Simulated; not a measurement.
# O10Sr2CsTa3, PBE: a self-consistent calculation at fixed positions

Program: an electronic-structure code (development build), plane waves with its own PAW datasets. The cell is disordered. It was generated, and needn't be a real material.

## Input

Lengths are in Å, energies in eV and positions fractional. Keys for the starting density, mixing and convergence are left out.

```yaml
crystal:
  lattice:
    - [6.011679, -1.436228, 0.664609]
    - [0.263296, 7.08232, 0.025457]
    - [0.967631, -1.588026, 5.747345]
  atoms:
    - { symbol: O, position: [0.97661, 0.573795, 0.606746] }
    - { symbol: O, position: [0.64567, 0.115994, 0.512117] }
    - { symbol: O, position: [0.964075, 0.916689, 0.760091] }
    - { symbol: O, position: [0.903255, 0.86752, 0.108393] }
    - { symbol: Sr, position: [0.001935, 0.235068, 0.642614] }
    - { symbol: Sr, position: [0.569871, 0.651464, 0.300376] }
    - { symbol: O, position: [0.72285, 0.765268, 0.857237] }
    - { symbol: O, position: [0.225937, 0.397507, 0.30258] }
    - { symbol: Cs, position: [0.40712, 0.025817, 0.11672] }
    - { symbol: Ta, position: [0.932984, 0.204281, 0.156854] }
    - { symbol: Ta, position: [0.078305, 0.591568, 0.040038] }
    - { symbol: O, position: [0.422776, 0.705448, 0.739651] }
    - { symbol: O, position: [0.625789, 0.358336, 0.413573] }
    - { symbol: O, position: [0.321314, 0.875828, 0.620127] }
    - { symbol: O, position: [0.872713, 0.913948, 0.411648] }
    - { symbol: Ta, position: [0.497781, 0.397102, 0.823259] }
kpoints:
  mp_grid: { grid: [3, 3, 3], shift: [0.0, 0.5, 0.0] }
magnetization:
  spin_polarized: false
scf:
  occupations: { method: fermi_dirac }
  lower_state_search: "off"
hamiltonian:
  pseudopotentials: { kind: paw }
  xc: pbe
basis:
  ecutwfc: 420
```

## Result

- Free energy: -48205.0164 eV per cell, -3012.8135 eV per atom (its zero depends on the PAW datasets)
- Energy extrapolated to zero smearing: -48204.7871 eV per cell
- Valence electrons: 128
- k-points at the start of the run: 14
- Spin: not polarised

Electrons near each atom are the smooth valence density's integral over a sphere (radii in Å: O 0.95, Sr 1.40, Cs 1.40, Ta 1.40). The spheres may overlap, only waves up to 11 Å⁻¹ are summed, and the values aren't ionic charges.

| Atom | Electrons |
|---|---|
| O 1 | 5.32 |
| O 2 | 5.42 |
| O 3 | 5.34 |
| O 4 | 5.52 |
| Sr 5 | 8.28 |
| Sr 6 | 8.21 |
| O 7 | 5.36 |
| O 8 | 5.47 |
| Cs 9 | 6.76 |
| Ta 10 | 10.83 |
| Ta 11 | 10.82 |
| O 12 | 5.40 |
| O 13 | 5.52 |
| O 14 | 5.32 |
| O 15 | 5.41 |
| Ta 16 | 10.75 |

Long-wave Fourier components of the smooth valence density, as the integral over the cell of the density times exp(-iG·r), in electrons:

| h k l | d, Å | Re | Im |
|---|---|---|---|
| 0 1 0 | 6.803 | -4.57 | 2.09 |
| 1 0 0 | 5.849 | 8.25 | 8.64 |
| 0 0 1 | 5.606 | 0.20 | 1.24 |
| 0 1 -1 | 4.843 | 4.01 | 8.35 |
| 1 0 1 | 4.777 | 10.6 | -11.1 |
| 1 -1 0 | 4.736 | 6.21 | 10.5 |
| 1 -1 1 | 4.547 | 11.2 | -0.98 |
| 1 1 0 | 4.185 | 8.00 | 6.94 |
| 0 1 1 | 3.946 | -11.8 | 5.16 |
| 1 0 -1 | 3.574 | 3.08 | 0.27 |
| 1 1 1 | 3.482 | -3.84 | 9.79 |
| 0 2 0 | 3.401 | -5.15 | 6.25 |
| 1 1 -1 | 3.239 | -7.66 | -0.29 |
| 1 -2 1 | 3.225 | -7.24 | 3.66 |

This state isn't known to be the ground state.
